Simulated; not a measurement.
# TiO3Ba, r2SCAN0: a self-consistent calculation at fixed positions

Program: an electronic-structure code (development build), plane waves with its own PAW datasets. The cell matches entry 1525437 of the Crystallography Open Database, at 1.036 times its volume per atom.

## Input

Lengths are in Å, energies in eV and positions fractional. Keys for the starting density, mixing and convergence are left out.

```yaml
crystal:
  lattice:
    - [4.03909281, 0.0, 0.0]
    - [0.0, 4.03909281, 0.0]
    - [0.0, 0.0, 4.07299225]
  atoms:
    - { symbol: Ti, position: [0.5, 0.5, 0.51] }
    - { symbol: O, position: [0.5, 0.0, 0.479] }
    - { symbol: O, position: [0.0, 0.5, 0.479] }
    - { symbol: O, position: [0.5, 0.5, 0.978] }
    - { symbol: Ba, position: [0.0, 0.0, 0.0] }
kpoints:
  mp_grid: { grid: [2, 2, 2], shift: [0, 0, 0] }
magnetization:
  spin_polarized: true
scf:
  occupations: { method: gaussian, width: 0.1007 }
hamiltonian:
  pseudopotentials: { kind: paw }
  xc: r2scan0
basis:
  ecutwfc: 500
```

## Result

The hybrid ran on the mesh above. Its free energy and density were then corrected to a 5×5×5 mesh, by adding the change that an r2SCAN run showed between the two meshes.

- Free energy: -10181.3439 eV per cell, -2036.2688 eV per atom (its zero depends on the PAW datasets)
- Valence electrons: 40
- k-points at the start of the run: 6
- Spin: collinear, with every site's spin moment under 0.01 μB

Electrons near each atom are the smooth valence density's integral over a sphere (radii in Å: Ti 1.40, O 0.95, Ba 1.40). The spheres may overlap, only waves up to 11 Å⁻¹ are summed, and the values aren't ionic charges.

| Atom | Electrons |
|---|---|
| Ti 1 | 11.42 |
| O 2 | 5.75 |
| O 3 | 5.75 |
| O 4 | 5.75 |
| Ba 5 | 7.39 |

Long-wave Fourier components of the smooth valence density, as its integral over the cell times exp(-iG·r), in electrons:

| h k l | d, Å | Re | Im |
|---|---|---|---|
| 0 0 1 | 4.073 | -8.45 | -0.10 |
| 0 1 0 | 4.039 | -8.47 | 0.00 |
| 1 0 0 | 4.039 | -8.47 | 0.00 |
| 0 1 1 | 2.868 | 5.51 | -1.07 |
| 0 1 -1 | 2.868 | 5.51 | 1.07 |
| 1 0 1 | 2.868 | 5.51 | -1.07 |
| 1 0 -1 | 2.868 | 5.51 | 1.07 |
| 1 1 0 | 2.856 | 5.44 | 0.00 |
| 1 -1 0 | 2.856 | 5.44 | 0.00 |
| 1 1 1 | 2.338 | 7.26 | 1.87 |
| 1 1 -1 | 2.338 | 7.26 | -1.87 |
| 1 -1 1 | 2.338 | 7.26 | 1.87 |
| 1 -1 -1 | 2.338 | 7.26 | -1.87 |
| 0 0 2 | 2.037 | 14.8 | 1.92 |

This state isn't known to be the ground state. A hybrid can settle in a wrong state on a partly filled d or f shell, so these values are doubtful.
